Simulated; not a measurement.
# S4Nb2Sn2, PBE: a self-consistent calculation at fixed positions

Program: an electronic-structure code (development build), plane waves with its own PAW datasets. The cell matches entry 1524323 of the Crystallography Open Database, at 0.979 times its volume per atom.

## Input

Lengths are in Å, energies in eV and positions fractional. Keys for the starting density, mixing and convergence are left out.

```yaml
crystal:
  lattice:
    - [3.300465, 0.0, 0.0]
    - [-1.650232, 2.858288, 0.0]
    - [0.0, 0.0, 17.247012]
  atoms:
    - { symbol: S, position: [0.0, 0.0, 0.16] }
    - { symbol: S, position: [0.0, 0.0, 0.66] }
    - { symbol: S, position: [0.0, 0.0, 0.34] }
    - { symbol: S, position: [0.0, 0.0, 0.84] }
    - { symbol: Nb, position: [0.3333, 0.6667, 0.25] }
    - { symbol: Nb, position: [0.6666, 0.3333, 0.75] }
    - { symbol: Sn, position: [0.0, 0.0, 0.0] }
    - { symbol: Sn, position: [0.0, 0.0, 0.5] }
kpoints:
  mp_grid: { grid: [6, 6, 1], shift: [0.0, 0.0, 0.0] }
magnetization:
  spin_polarized: false
scf:
  occupations: { method: fermi_dirac }
  lower_state_search: "off"
hamiltonian:
  pseudopotentials: { kind: paw }
  xc: pbe
basis:
  ecutwfc: 420
```

## Result

- Free energy: -24768.4446 eV per cell, -3096.0556 eV per atom (its zero depends on the PAW datasets)
- Energy extrapolated to zero smearing: -24768.4032 eV per cell
- Valence electrons: 78
- k-points at the start of the run: 13
- Spin: not polarised

Electrons near each atom are the smooth valence density's integral over a sphere (radii in Å: S 1.32, Nb 1.40, Sn 1.40). The spheres may overlap, only waves up to 11 Å⁻¹ are summed, and the values aren't ionic charges.

| Atom | Electrons |
|---|---|
| S 1 | 5.54 |
| S 2 | 5.54 |
| S 3 | 5.54 |
| S 4 | 5.54 |
| Nb 5 | 11.59 |
| Nb 6 | 11.59 |
| Sn 7 | 12.11 |
| Sn 8 | 12.11 |

Long-wave Fourier components of the smooth valence density, as its integral over the cell times exp(-iG·r), in electrons:

| h k l | d, Å | Re | Im |
|---|---|---|---|
| 0 0 2 | 8.623 | -7.24 | 0.00 |
| 0 0 4 | 4.312 | 28.9 | 0.00 |
| 0 0 6 | 2.874 | 12.5 | 0.00 |
| 0 1 0 | 2.858 | 18.7 | 0.00 |
| 1 0 0 | 2.858 | 18.7 | 0.00 |
| 1 -1 0 | 2.858 | 18.7 | 0.00 |
| 0 1 1 | 2.820 | 10.9 | 0.00 |
| 0 1 -1 | 2.820 | -10.9 | 0.00 |
| 1 0 1 | 2.820 | -10.9 | 0.00 |
| 1 0 -1 | 2.820 | 10.9 | 0.00 |
| 1 -1 1 | 2.820 | 10.9 | 0.00 |
| 1 -1 -1 | 2.820 | -10.9 | 0.00 |
| 0 1 2 | 2.713 | 17.1 | 0.00 |
| 0 1 -2 | 2.713 | 17.1 | 0.00 |

This state isn't known to be the ground state.
